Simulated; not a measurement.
# Sb4Br4S4, a composed functional: a self-consistent calculation at fixed positions

Program: an electronic-structure code (development build), plane waves with its own PAW datasets. The cell is strained, with displaced atoms. It was generated, and needn't be a real material.

## Input

Lengths are in Å, energies in eV and positions fractional. Keys for the starting density, mixing and convergence are left out.

```yaml
crystal:
  lattice:
    - [8.093822, -0.03078, -0.000923]
    - [-0.036481, 9.58379, -0.028663]
    - [-0.000444, -0.011623, 3.909087]
  atoms:
    - { symbol: Sb, position: [0.120405, 0.134193, 0.252638] }
    - { symbol: Sb, position: [0.878535, 0.865471, 0.745221] }
    - { symbol: Sb, position: [0.620841, 0.368259, 0.255648] }
    - { symbol: Sb, position: [0.377775, 0.634575, 0.745371] }
    - { symbol: Br, position: [0.516535, 0.820344, 0.253756] }
    - { symbol: Br, position: [0.482677, 0.180857, 0.762159] }
    - { symbol: Br, position: [0.013007, 0.67835, 0.251421] }
    - { symbol: Br, position: [0.98444, 0.32654, 0.759839] }
    - { symbol: S, position: [0.841997, 0.048685, 0.246355] }
    - { symbol: S, position: [0.166863, 0.954958, 0.747273] }
    - { symbol: S, position: [0.334226, 0.457828, 0.256076] }
    - { symbol: S, position: [0.655397, 0.550586, 0.738714] }
kpoints:
  mp_grid: { grid: [3, 2, 5], shift: [0.0, 0.5, 0.0] }
magnetization:
  spin_polarized: false
scf:
  occupations: { method: fermi_dirac }
  lower_state_search: "off"
hamiltonian:
  pseudopotentials: { kind: paw }
  xc: { exchange: { pbe: 0.39, slater: 0.61 }, correlation: vwn5 }
basis:
  ecutwfc: 420
```

## Result

- Free energy: -40206.5666 eV per cell, -3350.5472 eV per atom (its zero depends on the PAW datasets)
- Energy extrapolated to zero smearing: -40206.5665 eV per cell
- Valence electrons: 112
- k-points at the start of the run: 15
- Spin: not polarised

Electrons near each atom are the smooth valence density's integral over a sphere (radii in Å: Sb 1.40, Br 1.40, S 1.32). The spheres may overlap, only waves up to 11 Å⁻¹ are summed, and the values aren't ionic charges.

| Atom | Electrons |
|---|---|
| Sb 1 | 13.01 |
| Sb 2 | 12.96 |
| Sb 3 | 12.96 |
| Sb 4 | 13.04 |
| Br 5 | 6.07 |
| Br 6 | 6.06 |
| Br 7 | 6.06 |
| Br 8 | 6.05 |
| S 9 | 5.38 |
| S 10 | 5.34 |
| S 11 | 5.36 |
| S 12 | 5.39 |

Long-wave Fourier components of the smooth valence density, as its integral over the cell times exp(-iG·r), in electrons:

| h k l | d, Å | Re | Im |
|---|---|---|---|
| 0 1 0 | 9.584 | -0.48 | 0.41 |
| 1 0 0 | 8.094 | -0.01 | -0.31 |
| 1 -1 0 | 6.207 | 24.9 | 0.31 |
| 1 1 0 | 6.160 | 24.5 | -0.37 |
| 0 2 0 | 4.792 | -3.01 | -0.28 |
| 1 -2 0 | 4.137 | 23.8 | -0.34 |
| 1 2 0 | 4.110 | -23.6 | -0.14 |
| 2 0 0 | 4.047 | 12.2 | 0.18 |
| 0 0 1 | 3.909 | -1.11 | -0.03 |
| 2 -1 0 | 3.738 | 23.9 | 0.52 |
| 2 1 0 | 3.718 | -24.3 | 0.14 |
| 0 1 -1 | 3.627 | 20.6 | -0.78 |
| 0 1 1 | 3.612 | -19.7 | -0.67 |
| 1 0 -1 | 3.520 | 0.12 | 0.21 |

This state isn't known to be the ground state.
